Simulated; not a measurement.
# Sr2ZrO4, revPBE: a self-consistent calculation at fixed positions

Program: an electronic-structure code (development build), plane waves with its own PAW datasets. The cell is disordered. It was generated, and needn't be a real material.

## Input

Lengths are in Å, energies in eV and positions fractional. Keys for the starting density, mixing and convergence are left out.

```yaml
crystal:
  lattice:
    - [6.100131, -0.176646, -0.87673]
    - [0.319316, 3.824027, -0.304166]
    - [-0.594937, 0.569064, 4.607285]
  atoms:
    - { symbol: Sr, position: [0.074418, 0.239295, 0.789475] }
    - { symbol: Sr, position: [0.91382, 0.757924, 0.231375] }
    - { symbol: Zr, position: [0.528513, 0.023834, 0.672674] }
    - { symbol: O, position: [0.511059, 0.715167, 0.098813] }
    - { symbol: O, position: [0.671729, 0.515445, 0.523137] }
    - { symbol: O, position: [0.187404, 0.219932, 0.329517] }
    - { symbol: O, position: [0.39691, 0.38444, 0.221611] }
kpoints:
  mp_grid: { grid: [3, 5, 4], shift: [0.5, 0.0, 0.0] }
magnetization:
  spin_polarized: false
scf:
  occupations: { method: fermi_dirac }
  lower_state_search: "off"
hamiltonian:
  pseudopotentials: { kind: paw }
  xc: revpbe
basis:
  ecutwfc: 420
```

## Result

- Free energy: -13556.6372 eV per cell, -1936.6625 eV per atom (its zero depends on the PAW datasets)
- Energy extrapolated to zero smearing: -13556.5787 eV per cell
- Valence electrons: 56
- k-points at the start of the run: 31
- Spin: not polarised

Electrons near each atom are the smooth valence density's integral over a sphere (radii in Å: Sr 1.40, Zr 1.40, O 0.95). The spheres may overlap, only waves up to 11 Å⁻¹ are summed, and the values aren't ionic charges.

| Atom | Electrons |
|---|---|
| Sr 1 | 8.30 |
| Sr 2 | 8.28 |
| Zr 3 | 9.89 |
| O 4 | 5.57 |
| O 5 | 5.60 |
| O 6 | 5.69 |
| O 7 | 5.55 |

Long-wave Fourier components of the smooth valence density, as its integral over the cell times exp(-iG·r), in electrons:

| h k l | d, Å | Re | Im |
|---|---|---|---|
| 1 0 0 | 5.920 | -6.25 | -0.91 |
| 0 0 1 | 4.501 | -3.95 | -4.82 |
| 1 0 -1 | 4.171 | 5.19 | -1.62 |
| 0 1 0 | 3.836 | -0.75 | -3.89 |
| 1 1 0 | 3.338 | -11.4 | -5.28 |
| 1 0 1 | 3.189 | -2.02 | -3.93 |
| 1 -1 0 | 3.113 | 11.9 | 1.49 |
| 0 1 1 | 2.998 | 5.77 | 12.1 |
| 2 0 0 | 2.960 | 10.0 | -4.95 |
| 2 0 -1 | 2.856 | -4.43 | 2.18 |
| 0 1 -1 | 2.848 | -4.92 | -2.80 |
| 1 1 -1 | 2.832 | -3.65 | 2.90 |
| 1 -1 -1 | 2.816 | 4.77 | 20.1 |
| 1 1 1 | 2.552 | 7.57 | -0.51 |

This state isn't known to be the ground state.
